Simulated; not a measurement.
# Ir4, a composed functional: a self-consistent calculation at fixed positions

Program: an electronic-structure code (development build), plane waves with its own PAW datasets. The cell is strained, with displaced atoms. It was generated, and needn't be a real material.

## Input

Lengths are in Å, energies in eV and positions fractional. Keys for the starting density, mixing and convergence are left out.

```yaml
crystal:
  lattice:
    - [-1.927847, 0.003293, 1.927276]
    - [1.932322, -3.859171, 1.925164]
    - [1.922005, 3.855441, 1.92802]
  atoms:
    - { symbol: Ir, position: [0.012682, 0.034686, 0.030415] }
    - { symbol: Ir, position: [0.991544, 0.47942, 0.540222] }
    - { symbol: Ir, position: [0.487305, 0.018696, 0.536343] }
    - { symbol: Ir, position: [0.563392, 0.467705, 0.003285] }
kpoints:
  mp_grid: { grid: [7, 4, 4], shift: [0.5, 0.5, 0.0] }
magnetization:
  spin_polarized: false
scf:
  occupations: { method: fermi_dirac }
  lower_state_search: "off"
hamiltonian:
  pseudopotentials: { kind: paw }
  xc:
    exchange: { pbe: { weight: 1.0, kappa: 0.92, mu: 0.1174 } }
    correlation: { pbe: { weight: 1.0, beta: 0.0386 } }
basis:
  ecutwfc: 420
```

## Result

- Free energy: -47186.2689 eV per cell, -11796.5672 eV per atom (its zero depends on the PAW datasets)
- Energy extrapolated to zero smearing: -47186.2029 eV per cell
- Valence electrons: 68
- k-points at the start of the run: 56
- Spin: not polarised

Electrons near each atom are the smooth valence density's integral over a sphere (radii in Å: Ir 1.40). The spheres may overlap, only waves up to 11 Å⁻¹ are summed, and the values aren't ionic charges.

| Atom | Electrons |
|---|---|
| Ir 1 | 16.31 |
| Ir 2 | 16.29 |
| Ir 3 | 16.29 |
| Ir 4 | 16.39 |

Long-wave Fourier components of the smooth valence density, as its integral over the cell times exp(-iG·r), in electrons:

| h k l | d, Å | Re | Im |
|---|---|---|---|
| 0 1 0 | 4.454 | -0.02 | -8.72 |
| 0 0 1 | 4.448 | 0.51 | 3.49 |
| 0 1 -1 | 3.857 | -0.51 | 0.16 |
| 1 0 0 | 2.726 | 0.70 | 2.53 |
| 0 1 1 | 2.725 | -0.12 | -3.26 |
| 0 2 -1 | 2.327 | 0.07 | -2.29 |
| 1 -1 0 | 2.327 | -1.20 | -4.00 |
| 1 0 1 | 2.325 | 0.42 | 1.33 |
| 0 1 -2 | 2.324 | 1.14 | -2.52 |
| 1 1 0 | 2.323 | -0.33 | -4.57 |
| 1 0 -1 | 2.323 | 0.46 | 3.55 |
| 1 -1 1 | 2.229 | 25.5 | -6.71 |
| 0 2 0 | 2.227 | 25.5 | -0.03 |
| 0 0 2 | 2.224 | 25.0 | -9.05 |

This state isn't known to be the ground state.
